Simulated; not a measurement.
# S8Pd8, LDA: a self-consistent calculation at fixed positions

Program: an electronic-structure code (development build), plane waves with its own PAW datasets. The cell is a known structure type with other elements put in, at an estimated volume. It was generated, and needn't be a real material.

## Input

Lengths are in Å, energies in eV and positions fractional. Keys for the starting density, mixing and convergence are left out.

```yaml
crystal:
  lattice:
    - [10.173143, 3.5389067, 0.0]
    - [10.173143, -3.5389067, 0.0]
    - [0.0, 0.0, 4.17272579]
  atoms:
    - { symbol: S, position: [0.04975, 0.79975, 0.5023] }
    - { symbol: S, position: [0.54975, 0.29975, 0.5023] }
    - { symbol: S, position: [0.20025, 0.45025, 0.0023] }
    - { symbol: S, position: [0.70025, 0.95025, 0.0023] }
    - { symbol: S, position: [0.29975, 0.04975, 0.9977] }
    - { symbol: S, position: [0.79975, 0.54975, 0.9977] }
    - { symbol: S, position: [0.45025, 0.70025, 0.4977] }
    - { symbol: S, position: [0.95025, 0.20025, 0.4977] }
    - { symbol: Pd, position: [0.18605, 0.93605, 0.1277] }
    - { symbol: Pd, position: [0.68605, 0.43605, 0.1277] }
    - { symbol: Pd, position: [0.06395, 0.31395, 0.6277] }
    - { symbol: Pd, position: [0.56395, 0.81395, 0.6277] }
    - { symbol: Pd, position: [0.43605, 0.18605, 0.3723] }
    - { symbol: Pd, position: [0.93605, 0.68605, 0.3723] }
    - { symbol: Pd, position: [0.31395, 0.56395, 0.8723] }
    - { symbol: Pd, position: [0.81395, 0.06395, 0.8723] }
kpoints:
  mp_grid: { grid: [3, 3, 4], shift: [0.0, 0.0, 0.0] }
magnetization:
  spin_polarized: true
  magnetic_field: 257.12
scf:
  occupations: { method: fermi_dirac, width: 0.0173 }
hamiltonian:
  pseudopotentials: { kind: paw }
  xc: lda
basis:
  ecutwfc: 420
```

## Result

- Free energy: -61710.7533 eV per cell, -3856.9221 eV per atom (its zero depends on the PAW datasets)
- Energy extrapolated to zero smearing: -61710.7430 eV per cell
- Valence electrons: 192
- k-points at the start of the run: 12
- Spin: collinear
- Total spin moment of the cell: about 0.6 μB

Electrons near each atom are the smooth valence density's integral over a sphere (radii in Å: S 1.32, Pd 1.40). The spheres may overlap, only waves up to 11 Å⁻¹ are summed, and the values aren't ionic charges. The spin moments are the program's own, from other spheres that don't overlap.

| Atom | Electrons | Spin moment, μB |
|---|---|---|
| S 1 | 5.26 | 0.02 |
| S 2 | 5.26 | 0.02 |
| S 3 | 5.26 | 0.02 |
| S 4 | 5.26 | 0.02 |
| S 5 | 5.26 | 0.02 |
| S 6 | 5.26 | 0.02 |
| S 7 | 5.26 | 0.02 |
| S 8 | 5.26 | 0.02 |
| Pd 9 | 17.24 | 0.03 |
| Pd 10 | 17.24 | 0.03 |
| Pd 11 | 17.24 | 0.03 |
| Pd 12 | 17.24 | 0.03 |
| Pd 13 | 17.24 | 0.03 |
| Pd 14 | 17.24 | 0.03 |
| Pd 15 | 17.24 | 0.03 |
| Pd 16 | 17.24 | 0.03 |

Long-wave Fourier components of the smooth valence density, as its integral over the cell times exp(-iG·r), in electrons:

| h k l | d, Å | Re | Im |
|---|---|---|---|
| 2 2 0 | 5.087 | -6.77 | 0.00 |
| 1 1 1 | 3.861 | 37.6 | 0.00 |
| 1 1 -1 | 3.861 | 37.6 | 0.00 |
| 2 2 1 | 3.226 | -70.8 | 0.00 |
| 2 2 -1 | 3.226 | 70.8 | 0.00 |
| 1 3 0 | 2.905 | 72.1 | 0.00 |
| 3 1 0 | 2.905 | -72.1 | 0.00 |
| 1 -1 1 | 2.699 | -60.9 | 0.00 |
| 1 -1 -1 | 2.699 | 60.9 | 0.00 |
| 3 3 1 | 2.632 | -23.6 | 0.00 |
| 3 3 -1 | 2.632 | -23.6 | 0.00 |
| 0 2 1 | 2.609 | 51.8 | 0.00 |
| 0 2 -1 | 2.609 | 51.8 | 0.00 |
| 2 0 1 | 2.609 | -51.8 | 0.00 |

This state isn't known to be the ground state.
